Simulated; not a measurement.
# Li2As2Se3S, PBE: a self-consistent calculation at fixed positions

Program: an electronic-structure code (development build), plane waves with its own PAW datasets. The cell is a crystal's, with a point defect. It was generated, and needn't be a real material.

## Input

Lengths are in Å, energies in eV and positions fractional. Keys for the starting density, mixing and convergence are left out.

```yaml
crystal:
  lattice:
    - [5.59192, 0.014916, -0.01556]
    - [-0.133735, 5.636217, 0.047267]
    - [-0.097932, -0.223122, 5.627417]
  atoms:
    - { symbol: Li, position: [0.272077, 0.676618, 0.069176] }
    - { symbol: Li, position: [0.722078, 0.30002, 0.920601] }
    - { symbol: As, position: [0.203167, 0.262786, 0.444449] }
    - { symbol: As, position: [0.778206, 0.714217, 0.539114] }
    - { symbol: Se, position: [0.250236, 0.730961, 0.528771] }
    - { symbol: Se, position: [0.79051, 0.276407, 0.477613] }
    - { symbol: S, position: [0.254272, 0.244717, 0.045586] }
    - { symbol: Se, position: [0.697981, 0.738435, 0.936252] }
kpoints:
  mp_grid: { grid: [3, 3, 3], shift: [0.5, 0.0, 0.5] }
magnetization:
  spin_polarized: false
scf:
  occupations: { method: fermi_dirac }
  lower_state_search: "off"
hamiltonian:
  pseudopotentials: { kind: paw }
  xc: pbe
basis:
  ecutwfc: 420
```

## Result

- Free energy: -27434.6458 eV per cell, -3429.3307 eV per atom (its zero depends on the PAW datasets)
- Energy extrapolated to zero smearing: -27434.6372 eV per cell
- Valence electrons: 90
- k-points at the start of the run: 14
- Spin: not polarised

Electrons near each atom are the smooth valence density's integral over a sphere (radii in Å: Li 1.40, As 1.40, Se 1.40, S 1.32). The spheres may overlap, only waves up to 11 Å⁻¹ are summed, and the values aren't ionic charges.

| Atom | Electrons |
|---|---|
| Li 1 | 2.68 |
| Li 2 | 2.64 |
| As 3 | 14.00 |
| As 4 | 13.95 |
| Se 5 | 14.94 |
| Se 6 | 15.13 |
| S 7 | 5.29 |
| Se 8 | 15.10 |

Long-wave Fourier components of the smooth valence density, as its integral over the cell times exp(-iG·r), in electrons:

| h k l | d, Å | Re | Im |
|---|---|---|---|
| 0 1 0 | 5.634 | -10.7 | 9.02 |
| 0 0 1 | 5.629 | -30.6 | 3.58 |
| 1 0 0 | 5.590 | 4.14 | 8.43 |
| 0 1 -1 | 4.046 | 19.8 | 8.42 |
| 1 -1 0 | 4.012 | 8.78 | 5.52 |
| 1 0 -1 | 4.008 | -2.47 | 9.73 |
| 1 1 0 | 3.926 | -10.1 | -11.2 |
| 1 0 1 | 3.925 | -22.8 | 4.33 |
| 0 1 1 | 3.921 | -10.1 | 7.16 |
| 1 -1 1 | 3.278 | 16.1 | 2.60 |
| 1 1 -1 | 3.276 | -11.8 | 3.64 |
| 1 -1 -1 | 3.256 | 12.4 | -1.21 |
| 1 1 1 | 3.166 | -10.1 | 0.45 |
| 0 2 0 | 2.817 | -53.1 | -3.71 |

This state isn't known to be the ground state.
